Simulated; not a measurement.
# NiAgF3, revPBE with spin-orbit coupling: a self-consistent calculation at fixed positions

Program: an electronic-structure code (development build), plane waves with its own PAW datasets. The cell is a known structure type with other elements put in, at an estimated volume. It was generated, and needn't be a real material.

## Input

Lengths are in Å, energies in eV and positions fractional. Keys for the starting density, mixing and convergence are left out.

```yaml
crystal:
  lattice:
    - [3.8278, 0.0, 0.0]
    - [0.0, 3.8278, 0.0]
    - [0.0, 0.0, 3.8278]
  atoms:
    - { symbol: Ni, position: [0.5, 0.5, 0.5], spin: 2, spin_axis: [0.0, 0.0, 1.0] }
    - { symbol: Ag, position: [0.0, 0.0, 0.0] }
    - { symbol: F, position: [0.5, 0.5, 0.0] }
    - { symbol: F, position: [0.0, 0.5, 0.5] }
    - { symbol: F, position: [0.5, 0.0, 0.5] }
kpoints:
  mp_grid: { grid: [5, 5, 5], shift: [0.5, 0.5, 0.5] }
magnetization:
  noncollinear: true
  spin_orbit: true
scf:
  occupations: { method: fermi_dirac, width: 0.0136 }
hamiltonian:
  pseudopotentials: { kind: paw_fr }
  xc: revpbe
basis:
  ecutwfc: 420
```

## Result

- Free energy: -15869.3744 eV per cell, -3173.8749 eV per atom (its zero depends on the PAW datasets)
- Energy extrapolated to zero smearing: -15869.3735 eV per cell
- Valence electrons: 58
- k-points at the start of the run: 18
- Spin: spinor wavefunctions
- Total spin moment of the cell: about (0.0, 0.0, 0.1) μB

Electrons near each atom are the smooth valence density's integral over a sphere (radii in Å: Ni 1.38, Ag 1.40, F 0.96). The spheres may overlap, only waves up to 11 Å⁻¹ are summed, and the values aren't ionic charges. The spin moments are the program's own, under a smooth weight round each atom that overlaps its neighbours', so an atom can show some of a neighbour's spin and they needn't add up to the total.

| Atom | Electrons | Spin moment (x, y, z), μB |
|---|---|---|
| Ni 1 | 18.42 | 0.00, 0.00, 0.07 |
| Ag 2 | 17.78 | 0.00, 0.00, 0.00 |
| F 3 | 6.74 | 0.00, 0.00, 0.01 |
| F 4 | 6.74 | 0.00, 0.00, 0.01 |
| F 5 | 6.74 | 0.00, 0.00, 0.01 |

Long-wave Fourier components of the smooth valence density, as its integral over the cell times exp(-iG·r), in electrons:

| h k l | d, Å | Re | Im |
|---|---|---|---|
| 0 0 1 | 3.828 | -6.27 | 0.00 |
| 0 1 0 | 3.828 | -6.27 | 0.00 |
| 1 0 0 | 3.828 | -6.27 | 0.00 |
| 0 1 1 | 2.707 | 19.4 | 0.00 |
| 0 1 -1 | 2.707 | 19.4 | 0.00 |
| 1 0 1 | 2.707 | 19.4 | 0.00 |
| 1 0 -1 | 2.707 | 19.4 | 0.00 |
| 1 1 0 | 2.707 | 19.4 | 0.00 |
| 1 -1 0 | 2.707 | 19.4 | 0.00 |
| 1 1 1 | 2.210 | 11.5 | 0.00 |
| 1 1 -1 | 2.210 | 11.5 | 0.00 |
| 1 -1 1 | 2.210 | 11.5 | 0.00 |
| 1 -1 -1 | 2.210 | 11.5 | 0.00 |
| 0 0 2 | 1.914 | 29.5 | 0.00 |

This state isn't known to be the ground state.
